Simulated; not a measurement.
# Sb4Na4Ti4O2, PBE: a self-consistent calculation at fixed positions

Program: an electronic-structure code (development build), plane waves with its own PAW datasets. The cell is strained, with displaced atoms. It was generated, and needn't be a real material.

## Input

Lengths are in Å, energies in eV and positions fractional. Keys for the starting density, mixing and convergence are left out.

```yaml
crystal:
  lattice:
    - [-0.03776, 8.369364, 0.009106]
    - [4.267329, -0.01888, -0.018871]
    - [2.180727, -2.110858, -8.279838]
  atoms:
    - { symbol: Sb, position: [0.917456, 0.121578, 0.750619] }
    - { symbol: Sb, position: [0.440234, 0.120329, 0.76922] }
    - { symbol: Sb, position: [0.56616, 0.881336, 0.253377] }
    - { symbol: Sb, position: [0.047995, 0.873753, 0.242323] }
    - { symbol: Na, position: [0.843116, 0.301977, 0.36388] }
    - { symbol: Na, position: [0.31176, 0.351411, 0.335462] }
    - { symbol: Na, position: [0.642093, 0.703408, 0.619547] }
    - { symbol: Na, position: [0.162096, 0.690258, 0.650034] }
    - { symbol: Ti, position: [0.23719, 0.003871, 0.997015] }
    - { symbol: Ti, position: [0.745433, 0.923, 0.996252] }
    - { symbol: Ti, position: [0.999942, 0.484813, 0.991396] }
    - { symbol: Ti, position: [0.515694, 0.460828, 0.993956] }
    - { symbol: O, position: [0.232831, 0.489766, 0.991871] }
    - { symbol: O, position: [0.752917, 0.479663, 0.008571] }
kpoints:
  mp_grid: { grid: [3, 5, 2], shift: [0.5, 0.0, 0.0] }
magnetization:
  spin_polarized: false
scf:
  occupations: { method: fermi_dirac }
  lower_state_search: "off"
hamiltonian:
  pseudopotentials: { kind: paw }
  xc: pbe
basis:
  ecutwfc: 420
```

## Result

- Free energy: -43026.7386 eV per cell, -3073.3385 eV per atom (its zero depends on the PAW datasets)
- Energy extrapolated to zero smearing: -43026.6159 eV per cell
- Valence electrons: 156
- k-points at the start of the run: 16
- Spin: not polarised

Electrons near each atom are the smooth valence density's integral over a sphere (radii in Å: Sb 1.40, Na 1.40, Ti 1.40, O 0.95). The spheres may overlap, only waves up to 11 Å⁻¹ are summed, and the values aren't ionic charges.

| Atom | Electrons |
|---|---|
| Sb 1 | 13.26 |
| Sb 2 | 13.30 |
| Sb 3 | 13.21 |
| Sb 4 | 13.26 |
| Na 5 | 8.31 |
| Na 6 | 8.30 |
| Na 7 | 8.30 |
| Na 8 | 8.27 |
| Ti 9 | 10.90 |
| Ti 10 | 11.23 |
| Ti 11 | 11.12 |
| Ti 12 | 11.03 |
| O 13 | 5.68 |
| O 14 | 5.75 |

Long-wave Fourier components of the smooth valence density, as its integral over the cell times exp(-iG·r), in electrons:

| h k l | d, Å | Re | Im |
|---|---|---|---|
| 0 0 1 | 8.268 | 36.8 | 0.33 |
| 1 0 0 | 8.109 | 1.66 | 3.04 |
| 1 0 -1 | 6.673 | 0.48 | 0.88 |
| 1 0 1 | 5.184 | 0.66 | -2.63 |
| 0 1 1 | 4.141 | 7.35 | -0.78 |
| 0 0 2 | 4.134 | -4.80 | 3.95 |
| 0 1 0 | 4.123 | 9.64 | 1.09 |
| 1 0 -2 | 4.118 | -0.67 | 3.96 |
| 2 0 -1 | 4.059 | 10.3 | -2.28 |
| 2 0 0 | 4.055 | 7.11 | -3.83 |
| 1 -1 -1 | 3.794 | 2.08 | -3.96 |
| 1 1 0 | 3.760 | -3.43 | 2.55 |
| 1 -1 0 | 3.595 | 1.96 | 3.06 |
| 1 1 1 | 3.590 | -4.94 | 3.08 |

This state isn't known to be the ground state.
